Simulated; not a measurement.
# RbLuO2, r2SCAN: a self-consistent calculation at fixed positions

Program: an electronic-structure code (development build), plane waves with its own PAW datasets. The cell matches entry 1528053 of the Crystallography Open Database, at 0.994 times its volume per atom.

## Input

Lengths are in Å, energies in eV and positions fractional. Keys for the starting density, mixing and convergence are left out.

```yaml
crystal:
  lattice:
    - [3.393038, 0.0, 0.0]
    - [-1.696519, 2.938461, 0.0]
    - [0.0, -1.958971, 6.37026]
  atoms:
    - { symbol: Rb, position: [0.0, 0.0, 0.0] }
    - { symbol: Lu, position: [0.5, 0.0, 0.5] }
    - { symbol: O, position: [0.223, 0.446, 0.669] }
    - { symbol: O, position: [0.777, 0.554, 0.331] }
kpoints:
  mp_grid: { grid: [6, 6, 3], shift: [0.0, 0.0, 0.5] }
magnetization:
  spin_polarized: false
scf:
  occupations: { method: fermi_dirac }
  lower_state_search: "off"
hamiltonian:
  pseudopotentials: { kind: paw }
  xc: r2scan
basis:
  ecutwfc: 500
```

## Result

- Free energy: -19165.4298 eV per cell, -4791.3574 eV per atom (its zero depends on the PAW datasets)
- Energy extrapolated to zero smearing: -19165.4298 eV per cell
- Valence electrons: 46
- k-points at the start of the run: 34
- Spin: not polarised

Electrons near each atom are the smooth valence density's integral over a sphere (radii in Å: Rb 1.40, Lu 1.40, O 0.95). The spheres may overlap, only waves up to 11 Å⁻¹ are summed, and the values aren't ionic charges.

| Atom | Electrons |
|---|---|
| Rb 1 | 7.54 |
| Lu 2 | 23.16 |
| O 3 | 5.74 |
| O 4 | 5.74 |

Long-wave Fourier components of the smooth valence density, as its integral over the cell times exp(-iG·r), in electrons:

| h k l | d, Å | Re | Im |
|---|---|---|---|
| 0 0 1 | 6.370 | -20.9 | 0.00 |
| 0 0 2 | 3.185 | 17.2 | 0.00 |
| 1 0 0 | 2.904 | -11.3 | 0.00 |
| 1 -1 0 | 2.904 | -11.3 | 0.00 |
| 0 1 -1 | 2.904 | -11.3 | 0.00 |
| 1 0 -1 | 2.809 | 12.1 | 0.00 |
| 1 -1 1 | 2.809 | 12.1 | 0.00 |
| 0 1 0 | 2.809 | 12.0 | 0.00 |
| 1 0 1 | 2.503 | 24.8 | 0.00 |
| 1 -1 -1 | 2.503 | 24.8 | 0.00 |
| 0 1 -2 | 2.503 | 24.8 | 0.00 |
| 1 0 -2 | 2.330 | -6.28 | 0.00 |
| 1 -1 2 | 2.330 | -6.28 | 0.00 |
| 0 1 1 | 2.330 | -6.28 | 0.00 |

This state isn't known to be the ground state.
